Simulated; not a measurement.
# Zn4Br4S8, r2SCAN: a self-consistent calculation at fixed positions

Program: an electronic-structure code (development build), plane waves with its own PAW datasets. The cell is a known structure type with other elements put in, at an estimated volume, with no exact symmetry. It was generated, and needn't be a real material.

## Input

Lengths are in Å, energies in eV and positions fractional. Keys for the starting density, mixing and convergence are left out.

```yaml
crystal:
  lattice:
    - [9.69323539, -0.09178117, 0.05422592]
    - [-0.08421523, 8.8859937, 0.20783451]
    - [0.0224183, 0.09364521, 3.93672618]
  atoms:
    - { symbol: Zn, position: [0.265932, 0.244253, 0.508488] }
    - { symbol: Zn, position: [0.77351, 0.766554, 0.494845] }
    - { symbol: Br, position: [0.268338, 0.988374, 0.041743] }
    - { symbol: Br, position: [0.753733, 0.018041, 0.025839] }
    - { symbol: Zn, position: [0.490882, 0.490392, 0.574042] }
    - { symbol: Zn, position: [0.99904, 0.514165, 0.525902] }
    - { symbol: S, position: [0.500851, 0.223016, 0.527148] }
    - { symbol: S, position: [0.520837, 0.731811, 0.514347] }
    - { symbol: S, position: [0.990935, 0.757057, 0.494037] }
    - { symbol: S, position: [0.019726, 0.248793, 0.470172] }
    - { symbol: Br, position: [0.255382, 0.527561, 0.000118] }
    - { symbol: Br, position: [0.75397, 0.469969, 0.018864] }
    - { symbol: S, position: [0.596187, 0.212646, 0.99227] }
    - { symbol: S, position: [0.415977, 0.797323, 0.004942] }
    - { symbol: S, position: [0.061251, 0.796438, 0.950419] }
    - { symbol: S, position: [0.931867, 0.194289, 0.986498] }
kpoints:
  mp_grid: { grid: [2, 2, 5], shift: [0.5, 0.5, 0.0] }
magnetization:
  spin_polarized: false
scf:
  occupations: { method: fermi_dirac, width: 0.1089 }
  lower_state_search: "off"
hamiltonian:
  pseudopotentials: { kind: paw }
  xc: r2scan
basis:
  ecutwfc: 500
```

## Result

- Free energy: -31714.8496 eV per cell, -1982.1781 eV per atom (its zero depends on the PAW datasets)
- Energy extrapolated to zero smearing: -31714.7451 eV per cell
- Valence electrons: 124
- k-points at the start of the run: 10
- Spin: not polarised

Electrons near each atom are the smooth valence density's integral over a sphere (radii in Å: Zn 1.40, Br 1.40, S 1.32). The spheres may overlap, only waves up to 11 Å⁻¹ are summed, and the values aren't ionic charges.

| Atom | Electrons |
|---|---|
| Zn 1 | 11.08 |
| Zn 2 | 11.23 |
| Br 3 | 6.18 |
| Br 4 | 6.24 |
| Zn 5 | 11.21 |
| Zn 6 | 11.19 |
| S 7 | 5.56 |
| S 8 | 5.45 |
| S 9 | 5.90 |
| S 10 | 5.48 |
| Br 11 | 6.07 |
| Br 12 | 6.08 |
| S 13 | 5.57 |
| S 14 | 5.36 |
| S 15 | 5.62 |
| S 16 | 5.48 |

Long-wave Fourier components of the smooth valence density, as its integral over the cell times exp(-iG·r), in electrons:

| h k l | d, Å | Re | Im |
|---|---|---|---|
| 1 0 0 | 9.691 | 0.74 | 0.33 |
| 0 1 0 | 8.877 | -14.0 | -0.02 |
| 1 -1 0 | 6.610 | 11.3 | -2.94 |
| 1 1 0 | 6.484 | -10.7 | 5.47 |
| 2 0 0 | 4.846 | 7.35 | 6.41 |
| 0 2 0 | 4.439 | -11.3 | -1.34 |
| 2 -1 0 | 4.288 | -14.7 | -1.29 |
| 2 1 0 | 4.219 | -20.0 | 1.88 |
| 1 -2 0 | 4.065 | -1.01 | -0.15 |
| 1 2 0 | 4.006 | -1.63 | -1.71 |
| 0 0 1 | 3.933 | -20.0 | 5.40 |
| 0 1 1 | 3.661 | 19.5 | -6.98 |
| 1 0 1 | 3.660 | -0.08 | -2.34 |
| 1 0 -1 | 3.629 | -2.34 | 3.74 |

This state isn't known to be the ground state.
